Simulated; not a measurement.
# Zn10Ce2, PBE: a self-consistent calculation at fixed positions

Program: an electronic-structure code (development build), plane waves with its own PAW datasets. The cell matches entry 2310305 of the Crystallography Open Database, at 1.030 times its volume per atom.

## Input

Lengths are in Å, energies in eV and positions fractional. Keys for the starting density, mixing and convergence are left out.

```yaml
crystal:
  lattice:
    - [5.47053206, 0.0, 4.30740138]
    - [-2.73526603, 4.73761631, 0.0]
    - [5.47053206, 0.0, -4.30740138]
  atoms:
    - { symbol: Zn, position: [0.0, 0.0, 0.5], spin: 0.0 }
    - { symbol: Zn, position: [0.5, 0.0, 0.0], spin: 0.0 }
    - { symbol: Zn, position: [0.0, 0.5, 0.5], spin: 0.0 }
    - { symbol: Zn, position: [0.5, 0.5, 0.0], spin: 0.0 }
    - { symbol: Zn, position: [0.25, 0.5, 0.75], spin: 0.0 }
    - { symbol: Zn, position: [0.75, 0.5, 0.25], spin: 0.0 }
    - { symbol: Ce, position: [0.0, 0.0, 0.0], spin: 1.0 }
    - { symbol: Ce, position: [0.5, 0.0, 0.5], spin: -1.0 }
    - { symbol: Zn, position: [0.16665, 0.6667, 0.16665], spin: 0.0 }
    - { symbol: Zn, position: [0.66665, 0.6667, 0.66665], spin: 0.0 }
    - { symbol: Zn, position: [0.3333, 0.3333, 0.3333], spin: 0.0 }
    - { symbol: Zn, position: [0.8333, 0.3333, 0.8333], spin: 0.0 }
kpoints:
  mp_grid: { grid: [3, 4, 3], shift: [0.0, 0.0, 0.0] }
magnetization:
  spin_polarized: true
scf:
  occupations: { method: tetrahedron }
hamiltonian:
  pseudopotentials: { kind: paw }
  xc: pbe
basis:
  ecutwfc: 420
```

## Result

- Free energy: -46344.5246 eV per cell, -3862.0437 eV per atom (its zero depends on the PAW datasets)
- Valence electrons: 144
- k-points at the start of the run: 14
- Spin: collinear
- Total spin moment of the cell: about 0.0 μB

Electrons near each atom are the smooth valence density's integral over a sphere (radii in Å: Zn 1.40, Ce 1.40). The spheres may overlap, only waves up to 11 Å⁻¹ are summed, and the values aren't ionic charges. The spin moments are the program's own, from other spheres that don't overlap.

| Atom | Electrons | Spin moment, μB |
|---|---|---|
| Zn 1 | 11.33 | 0.00 |
| Zn 2 | 11.33 | 0.00 |
| Zn 3 | 11.33 | 0.00 |
| Zn 4 | 11.33 | 0.00 |
| Zn 5 | 11.32 | 0.00 |
| Zn 6 | 11.32 | 0.00 |
| Ce 7 | 9.24 | 0.86 |
| Ce 8 | 9.24 | -0.86 |
| Zn 9 | 11.41 | 0.00 |
| Zn 10 | 11.41 | 0.00 |
| Zn 11 | 11.41 | 0.00 |
| Zn 12 | 11.41 | 0.00 |

Long-wave Fourier components of the smooth valence density, as its integral over the cell times exp(-iG·r), in electrons:

| h k l | d, Å | Re | Im |
|---|---|---|---|
| 1 0 1 | 4.738 | -25.1 | -0.01 |
| 1 -1 1 | 4.738 | -25.1 | -0.01 |
| 0 1 0 | 4.738 | -25.1 | 0.00 |
| 1 0 -1 | 4.307 | -5.51 | 0.00 |
| 0 0 2 | 3.187 | 9.95 | -0.01 |
| 0 1 -2 | 3.187 | 9.95 | 0.01 |
| 2 0 0 | 3.187 | 9.95 | -0.01 |
| 2 -1 0 | 3.187 | 9.95 | -0.01 |
| 1 1 -1 | 3.187 | 9.95 | 0.00 |
| 1 -1 -1 | 3.187 | 9.95 | 0.00 |
| 2 -1 2 | 2.735 | 23.5 | 0.02 |
| 1 -2 1 | 2.735 | 23.5 | 0.01 |
| 1 1 1 | 2.735 | 23.5 | 0.01 |
| 2 0 2 | 2.369 | 34.4 | -0.01 |

This state isn't known to be the ground state. An open f shell has many self-consistent states, and a run often ends in a higher one.
